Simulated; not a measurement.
# ScRuS2, a composed functional: a self-consistent calculation at fixed positions

Program: an electronic-structure code (development build), plane waves with its own PAW datasets. The cell is a known structure type with other elements put in, at an estimated volume. It was generated, and needn't be a real material.

## Input

Lengths are in Å, energies in eV and positions fractional. Keys for the starting density, mixing and convergence are left out.

```yaml
crystal:
  lattice:
    - [3.764475, 0.0, 0.0]
    - [-1.882238, 3.260134, 0.0]
    - [-1.882238, 1.086711, 6.294717]
  atoms:
    - { symbol: Sc, position: [0.5, 0.5, 0.5] }
    - { symbol: Ru, position: [0.0, 0.0, 0.0] }
    - { symbol: S, position: [0.2426, 0.7574, 0.7278] }
    - { symbol: S, position: [0.7574, 0.2426, 0.2722] }
kpoints:
  mp_grid: { grid: [6, 6, 3], shift: [0.0, 0.0, 0.0] }
magnetization:
  spin_polarized: false
scf:
  occupations: { method: fermi_dirac, width: 0.0439 }
  lower_state_search: "off"
hamiltonian:
  pseudopotentials: { kind: paw }
  xc: { exchange: r2scan, correlation: pbesol }
basis:
  ecutwfc: 500
```

## Result

- Free energy: -9862.8371 eV per cell, -2465.7093 eV per atom (its zero depends on the PAW datasets)
- Energy extrapolated to zero smearing: -9862.8244 eV per cell
- Valence electrons: 39
- k-points at the start of the run: 34
- Spin: not polarised

Electrons near each atom are the smooth valence density's integral over a sphere (radii in Å: Sc 1.40, Ru 1.40, S 1.32). The spheres may overlap, only waves up to 11 Å⁻¹ are summed, and the values aren't ionic charges.

| Atom | Electrons |
|---|---|
| Sc 1 | 9.49 |
| Ru 2 | 14.65 |
| S 3 | 5.45 |
| S 4 | 5.45 |

Long-wave Fourier components of the smooth valence density, as its integral over the cell times exp(-iG·r), in electrons:

| h k l | d, Å | Re | Im |
|---|---|---|---|
| 0 0 1 | 6.295 | 3.41 | 0.00 |
| 0 1 0 | 3.213 | 3.94 | 0.00 |
| 1 -1 -1 | 3.213 | 3.94 | 0.00 |
| 1 0 0 | 3.213 | 3.94 | 0.00 |
| 0 0 2 | 3.147 | 11.2 | 0.00 |
| 0 1 1 | 3.082 | 10.8 | 0.00 |
| 1 0 -1 | 3.082 | 10.8 | 0.00 |
| 1 -1 0 | 3.082 | 10.8 | 0.00 |
| 0 1 -1 | 2.683 | 18.5 | 0.00 |
| 1 0 1 | 2.683 | 18.5 | 0.00 |
| 1 -1 -2 | 2.683 | 18.5 | 0.00 |
| 0 1 2 | 2.468 | 3.61 | 0.00 |
| 1 0 -2 | 2.468 | 3.61 | 0.00 |
| 1 -1 1 | 2.468 | 3.61 | 0.00 |

This state isn't known to be the ground state.
